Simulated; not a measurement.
# Cr3C6, HSE06: a self-consistent calculation at fixed positions

Program: an electronic-structure code (development build), plane waves with its own PAW datasets. The cell is a known structure type with other elements put in, at an estimated volume. It was generated, and needn't be a real material.

## Input

Lengths are in Å, energies in eV and positions fractional. Keys for the starting density, mixing and convergence are left out.

```yaml
crystal:
  lattice:
    - [1.849143, 3.202806, 0.0]
    - [-1.849143, 3.202806, 0.0]
    - [0.0, 0.0, 5.311581]
  atoms:
    - { symbol: Cr, position: [0.5, 0.0, 0.8333] }
    - { symbol: Cr, position: [0.0, 0.5, 0.16663] }
    - { symbol: Cr, position: [0.5, 0.5, 0.49997] }
    - { symbol: C, position: [0.1667, 0.6666, 0.8333] }
    - { symbol: C, position: [0.3334, 0.8333, 0.16663] }
    - { symbol: C, position: [0.1667, 0.1667, 0.49997] }
    - { symbol: C, position: [0.8333, 0.3334, 0.8333] }
    - { symbol: C, position: [0.6666, 0.1667, 0.16663] }
    - { symbol: C, position: [0.8333, 0.8333, 0.49997] }
kpoints:
  mp_grid: { grid: [4, 4, 2], shift: [0, 0, 0] }
magnetization:
  spin_polarized: false
scf:
  occupations: { method: fermi_dirac }
hamiltonian:
  pseudopotentials: { kind: paw }
  xc: hse06
basis:
  ecutwfc: 420
```

## Result

The hybrid ran on the mesh above. Its free energy and density were then corrected to a 6×6×4 mesh, by adding the change that a PBE run showed between the two meshes.

- Free energy: -11619.9439 eV per cell, -1291.1049 eV per atom (its zero depends on the PAW datasets)
- Valence electrons: 66
- k-points at the start of the run: 8
- Spin: not polarised

Electrons near each atom are the smooth valence density's integral over a sphere (radii in Å: Cr 1.40, C 1.06). The spheres may overlap, only waves up to 11 Å⁻¹ are summed, and the values aren't ionic charges.

| Atom | Electrons |
|---|---|
| Cr 1 | 15.06 |
| Cr 2 | 15.06 |
| Cr 3 | 15.06 |
| C 4 | 3.82 |
| C 5 | 3.82 |
| C 6 | 3.82 |
| C 7 | 3.82 |
| C 8 | 3.82 |
| C 9 | 3.82 |

Long-wave Fourier components of the smooth valence density, as its integral over the cell times exp(-iG·r), in electrons:

| h k l | d, Å | Re | Im |
|---|---|---|---|
| 0 1 0 | 3.203 | -7.39 | 0.00 |
| 1 0 0 | 3.203 | -7.39 | 0.00 |
| 1 1 0 | 3.203 | -7.39 | 0.00 |
| 0 1 1 | 2.743 | 6.82 | 11.8 |
| 0 1 -1 | 2.743 | 6.82 | -11.8 |
| 1 0 1 | 2.743 | 6.82 | -11.8 |
| 1 0 -1 | 2.743 | 6.82 | 11.8 |
| 1 1 1 | 2.743 | -13.6 | 0.00 |
| 1 1 -1 | 2.743 | -13.6 | 0.00 |
| 0 1 2 | 2.044 | -5.47 | 9.47 |
| 0 1 -2 | 2.044 | -5.47 | -9.47 |
| 1 0 2 | 2.044 | -5.47 | -9.47 |
| 1 0 -2 | 2.044 | -5.47 | 9.47 |
| 1 1 2 | 2.044 | 10.9 | 0.00 |

This state isn't known to be the ground state.
